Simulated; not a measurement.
# Sr3Ni3O9, a composed functional: a self-consistent calculation at fixed positions

Program: an electronic-structure code (development build), plane waves with its own PAW datasets. The cell is a known structure type with other elements put in, at an estimated volume. It was generated, and needn't be a real material.

## Input

Lengths are in Å, energies in eV and positions fractional. Keys for the starting density, mixing and convergence are left out.

```yaml
crystal:
  lattice:
    - [2.740979, 4.747512, 0.0]
    - [-2.740979, 4.747512, 0.0]
    - [0.0, -3.165008, 6.864592]
  atoms:
    - { symbol: Sr, position: [0.0, 0.0, 0.0] }
    - { symbol: Ni, position: [0.5, 0.5, 0.5] }
    - { symbol: Sr, position: [0.218, 0.218, 0.654] }
    - { symbol: Sr, position: [0.782, 0.782, 0.346] }
    - { symbol: O, position: [0.5, 0.5, 0.0] }
    - { symbol: O, position: [0.0, 0.5, 0.0] }
    - { symbol: O, position: [0.5, 0.0, 0.0] }
    - { symbol: Ni, position: [0.367, 0.367, 0.101] }
    - { symbol: Ni, position: [0.633, 0.633, 0.899] }
    - { symbol: O, position: [0.7335, 0.1995, 0.6665] }
    - { symbol: O, position: [0.7335, 0.7335, 0.6665] }
    - { symbol: O, position: [0.1995, 0.7335, 0.6665] }
    - { symbol: O, position: [0.2665, 0.8005, 0.3335] }
    - { symbol: O, position: [0.8005, 0.2665, 0.3335] }
    - { symbol: O, position: [0.2665, 0.2665, 0.3335] }
kpoints:
  mp_grid: { grid: [4, 4, 3], shift: [0.5, 0.5, 0.5] }
magnetization:
  spin_polarized: false
scf:
  occupations: { method: gaussian, width: 0.022 }
  lower_state_search: "off"
hamiltonian:
  pseudopotentials: { kind: paw }
  xc: { exchange: slater, correlation: pbe }
basis:
  ecutwfc: 420
```

## Result

- Free energy: -32357.5474 eV per cell, -2157.1698 eV per atom (its zero depends on the PAW datasets)
- Energy extrapolated to zero smearing: -32357.5452 eV per cell
- Valence electrons: 138
- k-points at the start of the run: 16
- Spin: not polarised

Electrons near each atom are the smooth valence density's integral over a sphere (radii in Å: Sr 1.40, Ni 1.38, O 0.95). The spheres may overlap, only waves up to 11 Å⁻¹ are summed, and the values aren't ionic charges.

| Atom | Electrons |
|---|---|
| Sr 1 | 8.06 |
| Ni 2 | 17.95 |
| Sr 3 | 8.03 |
| Sr 4 | 8.03 |
| O 5 | 5.71 |
| O 6 | 5.71 |
| O 7 | 5.71 |
| Ni 8 | 19.14 |
| Ni 9 | 19.14 |
| O 10 | 5.40 |
| O 11 | 5.41 |
| O 12 | 5.40 |
| O 13 | 5.40 |
| O 14 | 5.40 |
| O 15 | 5.41 |

Long-wave Fourier components of the smooth valence density, as its integral over the cell times exp(-iG·r), in electrons:

| h k l | d, Å | Re | Im |
|---|---|---|---|
| 0 0 1 | 6.865 | 8.92 | 0.00 |
| 0 1 0 | 4.626 | -31.1 | 0.00 |
| 1 0 0 | 4.626 | -31.1 | 0.00 |
| 1 1 -1 | 4.626 | -31.1 | 0.00 |
| 1 1 0 | 4.311 | 10.3 | 0.00 |
| 0 1 -1 | 4.311 | 10.3 | 0.00 |
| 1 0 -1 | 4.311 | 10.3 | 0.00 |
| 0 1 1 | 3.490 | -14.6 | 0.00 |
| 1 0 1 | 3.490 | -14.6 | 0.00 |
| 1 1 -2 | 3.490 | -14.5 | 0.00 |
| 0 0 2 | 3.432 | 24.1 | 0.00 |
| 0 1 -2 | 3.111 | 0.19 | 0.00 |
| 1 0 -2 | 3.111 | 0.19 | 0.00 |
| 1 1 1 | 3.111 | 0.19 | 0.00 |

This state isn't known to be the ground state.
